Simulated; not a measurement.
# CdRb2Se2O6, r2SCAN: a self-consistent calculation at fixed positions

Program: an electronic-structure code (development build), plane waves with its own PAW datasets. The cell matches entry 1560328 of the Crystallography Open Database, at 0.982 times its volume per atom.

## Input

Lengths are in Å, energies in eV and positions fractional. Keys for the starting density, mixing and convergence are left out.

```yaml
crystal:
  lattice:
    - [5.715051, 0.0, 0.0]
    - [-2.857525, 4.949383, 0.0]
    - [-2.857525, 1.649794, 6.515981]
  atoms:
    - { symbol: Cd, position: [0.0, 0.0, 0.0] }
    - { symbol: Rb, position: [0.8038, 0.1962, 0.4113] }
    - { symbol: Rb, position: [0.1962, 0.8038, 0.5887] }
    - { symbol: Se, position: [0.62695, 0.37305, 0.88075] }
    - { symbol: Se, position: [0.37305, 0.62695, 0.11925] }
    - { symbol: O, position: [0.74441, 0.25559, 0.77203] }
    - { symbol: O, position: [0.74441, 0.71679, 0.77203] }
    - { symbol: O, position: [0.28321, 0.25559, 0.77203] }
    - { symbol: O, position: [0.25559, 0.74441, 0.22797] }
    - { symbol: O, position: [0.71679, 0.74441, 0.22797] }
    - { symbol: O, position: [0.25559, 0.28321, 0.22797] }
kpoints:
  mp_grid: { grid: [4, 4, 3], shift: [0.0, 0.0, 0.0] }
magnetization:
  spin_polarized: false
scf:
  occupations: { method: fermi_dirac }
  lower_state_search: "off"
hamiltonian:
  pseudopotentials: { kind: paw }
  xc: r2scan
basis:
  ecutwfc: 500
```

## Result

- Free energy: -29191.7849 eV per cell, -2653.7986 eV per atom (its zero depends on the PAW datasets)
- Energy extrapolated to zero smearing: -29191.7849 eV per cell
- Valence electrons: 106
- k-points at the start of the run: 17
- Spin: not polarised

Electrons near each atom are the smooth valence density's integral over a sphere (radii in Å: Cd 1.40, Rb 1.40, Se 1.40, O 0.95). The spheres may overlap, only waves up to 11 Å⁻¹ are summed, and the values aren't ionic charges.

| Atom | Electrons |
|---|---|
| Cd 1 | 18.63 |
| Rb 2 | 7.47 |
| Rb 3 | 7.47 |
| Se 4 | 17.10 |
| Se 5 | 17.10 |
| O 6 | 5.80 |
| O 7 | 5.80 |
| O 8 | 5.80 |
| O 9 | 5.80 |
| O 10 | 5.80 |
| O 11 | 5.80 |

Long-wave Fourier components of the smooth valence density, as its integral over the cell times exp(-iG·r), in electrons:

| h k l | d, Å | Re | Im |
|---|---|---|---|
| 0 0 1 | 6.516 | 31.2 | 0.00 |
| 1 0 0 | 4.798 | -0.52 | 0.00 |
| 0 1 0 | 4.798 | -0.52 | 0.00 |
| 1 -1 -1 | 4.798 | -0.54 | 0.00 |
| 1 0 -1 | 4.415 | 16.5 | 0.00 |
| 0 1 1 | 4.415 | 16.5 | 0.00 |
| 1 -1 0 | 4.415 | 16.5 | 0.00 |
| 0 1 -1 | 3.478 | -16.3 | 0.00 |
| 1 0 1 | 3.478 | -16.3 | 0.00 |
| 1 -1 -2 | 3.478 | -16.3 | 0.00 |
| 0 0 2 | 3.258 | -7.27 | 0.00 |
| 0 1 2 | 3.068 | 41.2 | 0.00 |
| 1 0 -2 | 3.068 | 41.2 | 0.00 |
| 1 -1 1 | 3.068 | 41.1 | 0.00 |

This state isn't known to be the ground state.
